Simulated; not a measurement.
# Au3Y3In3, PBE: a self-consistent calculation at fixed positions

Program: an electronic-structure code (development build), plane waves with its own PAW datasets. The cell is strained, with displaced atoms. It was generated, and needn't be a real material.

## Input

Lengths are in Å, energies in eV and positions fractional. Keys for the starting density, mixing and convergence are left out.

```yaml
crystal:
  lattice:
    - [3.843262, 6.57525, 0.006572]
    - [-3.870891, 6.591201, -0.036078]
    - [0.021666, -0.008654, 3.933698]
  atoms:
    - { symbol: Au, position: [0.333557, 0.332431, 0.996651] }
    - { symbol: Au, position: [0.680459, 0.668126, 0.017169] }
    - { symbol: "Y", position: [0.59389, 0.407496, 0.505428] }
    - { symbol: "Y", position: [0.409249, 0.98696, 0.521884] }
    - { symbol: "Y", position: [0.017526, 0.589436, 0.513526] }
    - { symbol: Au, position: [0.034477, 0.99259, 0.45309] }
    - { symbol: In, position: [0.23806, 0.770424, 0.986953] }
    - { symbol: In, position: [0.747034, 0.003669, 0.010274] }
    - { symbol: In, position: [0.990023, 0.248021, 0.022884] }
kpoints:
  mp_grid: { grid: [3, 3, 5], shift: [0.0, 0.5, 0.0] }
magnetization:
  spin_polarized: false
scf:
  occupations: { method: fermi_dirac }
  lower_state_search: "off"
hamiltonian:
  pseudopotentials: { kind: paw }
  xc: pbe
basis:
  ecutwfc: 420
```

## Result

- Free energy: -67793.2989 eV per cell, -7532.5888 eV per atom (its zero depends on the PAW datasets)
- Energy extrapolated to zero smearing: -67793.2515 eV per cell
- Valence electrons: 129
- k-points at the start of the run: 23
- Spin: not polarised

Electrons near each atom are the smooth valence density's integral over a sphere (radii in Å: Au 1.40, Y 1.40, In 1.40). The spheres may overlap, only waves up to 11 Å⁻¹ are summed, and the values aren't ionic charges.

| Atom | Electrons |
|---|---|
| Au 1 | 17.94 |
| Au 2 | 17.94 |
| Y 3 | 8.82 |
| Y 4 | 8.89 |
| Y 5 | 8.85 |
| Au 6 | 18.23 |
| In 7 | 11.75 |
| In 8 | 11.56 |
| In 9 | 11.67 |

Long-wave Fourier components of the smooth valence density, as its integral over the cell times exp(-iG·r), in electrons:

| h k l | d, Å | Re | Im |
|---|---|---|---|
| 0 1 0 | 6.668 | 6.93 | 1.07 |
| 1 0 0 | 6.644 | 6.68 | -3.09 |
| 1 1 0 | 6.583 | 5.27 | -2.55 |
| 0 0 1 | 3.933 | 22.0 | -4.76 |
| 1 -1 0 | 3.857 | 22.5 | -0.68 |
| 1 2 0 | 3.821 | 26.3 | -0.18 |
| 2 1 0 | 3.808 | 25.1 | -11.3 |
| 0 1 -1 | 3.405 | -11.0 | 2.28 |
| 1 0 1 | 3.396 | -8.89 | -0.53 |
| 1 1 -1 | 3.383 | -11.3 | 5.68 |
| 1 0 -1 | 3.374 | -13.6 | 8.90 |
| 0 1 1 | 3.371 | -12.0 | -4.64 |
| 1 1 1 | 3.370 | -16.2 | -0.90 |
| 0 2 0 | 3.334 | 2.16 | 3.80 |

This state isn't known to be the ground state.
